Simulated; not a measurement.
# In2H, PBE: a self-consistent calculation at fixed positions

Program: an electronic-structure code (development build), plane waves with its own PAW datasets. The cell is a known structure type with other elements put in, then strained and with its atoms displaced. It was generated, and needn't be a real material.

## Input

Lengths are in Å, energies in eV and positions fractional. Keys for the starting density, mixing and convergence are left out.

```yaml
crystal:
  lattice:
    - [2.598806, 1.74464, 0.004927]
    - [2.605972, -1.755293, 0.002398]
    - [0.491562, -0.004763, -5.151936]
  atoms:
    - { symbol: In, position: [0.996007, 0.991443, 0.004133] }
    - { symbol: In, position: [0.495376, 0.501012, 0.502963] }
    - { symbol: H, position: [0.750551, 0.734651, 0.760089] }
kpoints:
  mp_grid: { grid: [6, 6, 4], shift: [0.5, 0.5, 0.0] }
magnetization:
  spin_polarized: false
scf:
  occupations: { method: methfessel_paxton, width: 0.1464 }
  lower_state_search: "off"
hamiltonian:
  pseudopotentials: { kind: paw }
  xc: pbe
basis:
  ecutwfc: 420
```

## Result

- Free energy: -11209.9652 eV per cell, -3736.6551 eV per atom (its zero depends on the PAW datasets)
- Energy extrapolated to zero smearing: -11209.9651 eV per cell
- Valence electrons: 27
- k-points at the start of the run: 72
- Spin: not polarised

Electrons near each atom are the smooth valence density's integral over a sphere (radii in Å: In 1.40, H 0.66). The spheres may overlap, only waves up to 11 Å⁻¹ are summed, and the values aren't ionic charges.

| Atom | Electrons |
|---|---|
| In 1 | 11.56 |
| In 2 | 11.55 |
| H 3 | 0.66 |

Long-wave Fourier components of the smooth valence density, as its integral over the cell times exp(-iG·r), in electrons:

| h k l | d, Å | Re | Im |
|---|---|---|---|
| 0 0 1 | 5.153 | 0.05 | 0.77 |
| 0 1 0 | 2.906 | -0.07 | 1.08 |
| 1 0 0 | 2.895 | 0.01 | 0.61 |
| 0 1 1 | 2.591 | 12.5 | 0.00 |
| 1 1 0 | 2.591 | 12.5 | 0.61 |
| 1 0 1 | 2.581 | 12.4 | 0.10 |
| 0 0 2 | 2.576 | 12.4 | -0.51 |
| 0 1 -1 | 2.475 | 13.0 | 0.67 |
| 1 0 -1 | 2.471 | 13.0 | 0.65 |
| 1 1 1 | 2.407 | 0.01 | -0.28 |
| 1 1 -1 | 2.232 | -0.11 | 0.86 |
| 0 1 2 | 1.981 | -0.01 | -0.22 |
| 1 0 2 | 1.975 | -0.06 | -0.51 |
| 1 1 2 | 1.919 | 9.26 | 0.04 |

This state isn't known to be the ground state.
